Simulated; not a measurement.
# Sc3C4, PBE: a self-consistent calculation at fixed positions

Program: an electronic-structure code (development build), plane waves with its own PAW datasets. The cell is a crystal's, with a point defect. It was generated, and needn't be a real material.

## Input

Lengths are in Å, energies in eV and positions fractional. Keys for the starting density, mixing and convergence are left out.

```yaml
crystal:
  lattice:
    - [0.00918, 4.355872, -0.000919]
    - [3.353611, 0.007058, 0.007327]
    - [1.668241, 2.182733, -6.011493]
  atoms:
    - { symbol: Sc, position: [0.498954, 0.992139, 0.987573] }
    - { symbol: Sc, position: [0.782193, 0.793897, 0.390628] }
    - { symbol: Sc, position: [0.23159, 0.246428, 0.59959] }
    - { symbol: C, position: [0.490963, 0.652024, 0.705181] }
    - { symbol: C, position: [0.826208, 0.661737, 0.748927] }
    - { symbol: C, position: [0.54518, 0.371, 0.232253] }
    - { symbol: C, position: [0.221254, 0.357703, 0.243278] }
kpoints:
  mp_grid: { grid: [5, 6, 3], shift: [0.5, 0.0, 0.5] }
magnetization:
  spin_polarized: false
scf:
  occupations: { method: fermi_dirac }
  lower_state_search: "off"
hamiltonian:
  pseudopotentials: { kind: paw }
  xc: pbe
basis:
  ecutwfc: 420
```

## Result

- Free energy: -7410.7862 eV per cell, -1058.6837 eV per atom (its zero depends on the PAW datasets)
- Energy extrapolated to zero smearing: -7410.7329 eV per cell
- Valence electrons: 49
- k-points at the start of the run: 46
- Spin: not polarised

Electrons near each atom are the smooth valence density's integral over a sphere (radii in Å: Sc 1.40, C 1.06). The spheres may overlap, only waves up to 11 Å⁻¹ are summed, and the values aren't ionic charges.

| Atom | Electrons |
|---|---|
| Sc 1 | 9.82 |
| Sc 2 | 10.08 |
| Sc 3 | 10.02 |
| C 4 | 4.04 |
| C 5 | 3.82 |
| C 6 | 4.17 |
| C 7 | 4.12 |

Long-wave Fourier components of the smooth valence density, as its integral over the cell times exp(-iG·r), in electrons:

| h k l | d, Å | Re | Im |
|---|---|---|---|
| 0 0 1 | 6.015 | -5.94 | 0.21 |
| 1 0 1 | 4.096 | -4.33 | 0.07 |
| 1 0 0 | 4.095 | -9.34 | 0.29 |
| 0 1 0 | 3.234 | 2.36 | 0.50 |
| 0 1 1 | 3.227 | 5.15 | -0.09 |
| 0 0 2 | 3.007 | 0.36 | -0.94 |
| 1 0 2 | 2.951 | -15.2 | 0.24 |
| 1 0 -1 | 2.950 | -11.4 | 0.56 |
| 1 1 1 | 2.663 | 8.28 | -2.35 |
| 1 -1 0 | 2.652 | 10.0 | 0.96 |
| 0 1 -1 | 2.578 | 3.97 | -0.05 |
| 0 1 2 | 2.567 | 0.17 | 2.74 |
| 1 1 0 | 2.438 | -15.8 | 1.68 |
| 1 1 2 | 2.432 | -10.5 | -1.76 |

This state isn't known to be the ground state.
